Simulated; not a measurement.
# RePt3, r2SCAN: a self-consistent calculation at fixed positions

Program: an electronic-structure code (development build), plane waves with its own PAW datasets. The cell is a known structure type with other elements put in, at an estimated volume. It was generated, and needn't be a real material.

## Input

Lengths are in Å, energies in eV and positions fractional. Keys for the starting density, mixing and convergence are left out.

```yaml
crystal:
  lattice:
    - [4.500821, 0.0, 0.0]
    - [0.0, 4.500821, 0.0]
    - [0.0, 0.0, 4.500821]
  atoms:
    - { symbol: Re, position: [0.0, 0.0, 0.0] }
    - { symbol: Pt, position: [0.5, 0.0, 0.0] }
    - { symbol: Pt, position: [0.0, 0.5, 0.0] }
    - { symbol: Pt, position: [0.0, 0.0, 0.5] }
kpoints:
  mp_grid: { grid: [4, 4, 4], shift: [0.0, 0.0, 0.0] }
magnetization:
  spin_polarized: false
scf:
  occupations: { method: fermi_dirac }
  lower_state_search: "off"
hamiltonian:
  pseudopotentials: { kind: paw }
  xc: r2scan
basis:
  ecutwfc: 500
```

## Result

- Free energy: -48482.8747 eV per cell, -12120.7187 eV per atom (its zero depends on the PAW datasets)
- Energy extrapolated to zero smearing: -48482.8097 eV per cell
- Valence electrons: 69
- k-points at the start of the run: 10
- Spin: not polarised

Electrons near each atom are the smooth valence density's integral over a sphere (radii in Å: Re 1.40, Pt 1.40). The spheres may overlap, only waves up to 11 Å⁻¹ are summed, and the values aren't ionic charges.

| Atom | Electrons |
|---|---|
| Re 1 | 15.32 |
| Pt 2 | 17.35 |
| Pt 3 | 17.35 |
| Pt 4 | 17.35 |

Long-wave Fourier components of the smooth valence density, as its integral over the cell times exp(-iG·r), in electrons:

| h k l | d, Å | Re | Im |
|---|---|---|---|
| 0 0 1 | 4.501 | 25.3 | 0.00 |
| 0 1 0 | 4.501 | 25.3 | 0.00 |
| 1 0 0 | 4.501 | 25.3 | 0.00 |
| 0 1 1 | 3.183 | -2.71 | 0.00 |
| 0 1 -1 | 3.183 | -2.71 | 0.00 |
| 1 0 1 | 3.183 | -2.71 | 0.00 |
| 1 0 -1 | 3.183 | -2.71 | 0.00 |
| 1 1 0 | 3.183 | -2.71 | 0.00 |
| 1 -1 0 | 3.183 | -2.71 | 0.00 |
| 1 1 1 | 2.599 | -21.1 | 0.00 |
| 1 1 -1 | 2.599 | -21.1 | 0.00 |
| 1 -1 1 | 2.599 | -21.1 | 0.00 |
| 1 -1 -1 | 2.599 | -21.1 | 0.00 |
| 0 0 2 | 2.250 | 28.9 | 0.00 |

This state isn't known to be the ground state.
